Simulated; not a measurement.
# O8Bi4Li4, r2SCAN: a self-consistent calculation at fixed positions

Program: an electronic-structure code (development build), plane waves with its own PAW datasets. The cell is disordered. It was generated, and needn't be a real material.

## Input

Lengths are in Å, energies in eV and positions fractional. Keys for the starting density, mixing and convergence are left out.

```yaml
crystal:
  lattice:
    - [7.431142, 0.680181, -0.421128]
    - [-0.268246, 6.16825, -0.484748]
    - [0.893723, 1.362065, 5.468105]
  atoms:
    - { symbol: O, position: [0.155147, 0.586181, 0.767293] }
    - { symbol: O, position: [0.870565, 0.642108, 0.434708] }
    - { symbol: O, position: [0.385474, 0.594923, 0.99662] }
    - { symbol: O, position: [0.642561, 0.785819, 0.535823] }
    - { symbol: O, position: [0.329918, 0.293392, 0.994179] }
    - { symbol: O, position: [0.480608, 0.021891, 0.410895] }
    - { symbol: O, position: [0.080483, 0.303643, 0.140472] }
    - { symbol: O, position: [0.112684, 0.537374, 0.324676] }
    - { symbol: Bi, position: [0.184134, 0.927671, 0.042455] }
    - { symbol: Bi, position: [0.571598, 0.037539, 0.838265] }
    - { symbol: Bi, position: [0.596854, 0.432092, 0.397082] }
    - { symbol: Bi, position: [0.852097, 0.673804, 0.990706] }
    - { symbol: Li, position: [0.817916, 0.087587, 0.19321] }
    - { symbol: Li, position: [0.88416, 0.31202, 0.711026] }
    - { symbol: Li, position: [0.039494, 0.915335, 0.549907] }
    - { symbol: Li, position: [0.253867, 0.256457, 0.608371] }
kpoints:
  mp_grid: { grid: [3, 3, 3], shift: [0.0, 0.0, 0.0] }
magnetization:
  spin_polarized: false
scf:
  occupations: { method: fermi_dirac, width: 0.0373 }
  lower_state_search: "off"
hamiltonian:
  pseudopotentials: { kind: paw }
  xc: r2scan
basis:
  ecutwfc: 500
```

## Result

- Free energy: -54989.1267 eV per cell, -3436.8204 eV per atom (its zero depends on the PAW datasets)
- Energy extrapolated to zero smearing: -54989.1025 eV per cell
- Valence electrons: 120
- k-points at the start of the run: 14
- Spin: not polarised

Electrons near each atom are the smooth valence density's integral over a sphere (radii in Å: O 0.95, Bi 1.40, Li 1.40). The spheres may overlap, only waves up to 11 Å⁻¹ are summed, and the values aren't ionic charges.

| Atom | Electrons |
|---|---|
| O 1 | 5.36 |
| O 2 | 5.42 |
| O 3 | 5.29 |
| O 4 | 5.39 |
| O 5 | 5.35 |
| O 6 | 5.38 |
| O 7 | 5.34 |
| O 8 | 5.29 |
| Bi 9 | 12.69 |
| Bi 10 | 12.72 |
| Bi 11 | 12.63 |
| Bi 12 | 12.70 |
| Li 13 | 2.57 |
| Li 14 | 2.53 |
| Li 15 | 2.50 |
| Li 16 | 2.55 |

Long-wave Fourier components of the smooth valence density, as the integral over the cell of the density times exp(-iG·r), in electrons:

| h k l | d, Å | Re | Im |
|---|---|---|---|
| 1 0 0 | 7.413 | -3.90 | 0.31 |
| 0 1 0 | 6.114 | -5.68 | 9.51 |
| 0 0 1 | 5.597 | 14.0 | -4.35 |
| 1 1 0 | 4.796 | -19.1 | 8.37 |
| 1 0 1 | 4.741 | 8.67 | -22.8 |
| 1 -1 0 | 4.641 | -2.78 | -15.0 |
| 0 1 1 | 4.479 | 6.09 | 13.3 |
| 1 0 -1 | 4.235 | 10.9 | -10.1 |
| 1 1 1 | 4.051 | -9.80 | -5.14 |
| 0 1 -1 | 3.849 | 11.3 | -6.36 |
| 2 0 0 | 3.706 | 1.72 | -14.8 |
| 1 -1 -1 | 3.647 | 8.23 | 7.75 |
| 1 -1 1 | 3.502 | -5.48 | -8.29 |
| 1 1 -1 | 3.336 | 8.36 | 8.79 |

This state isn't known to be the ground state.
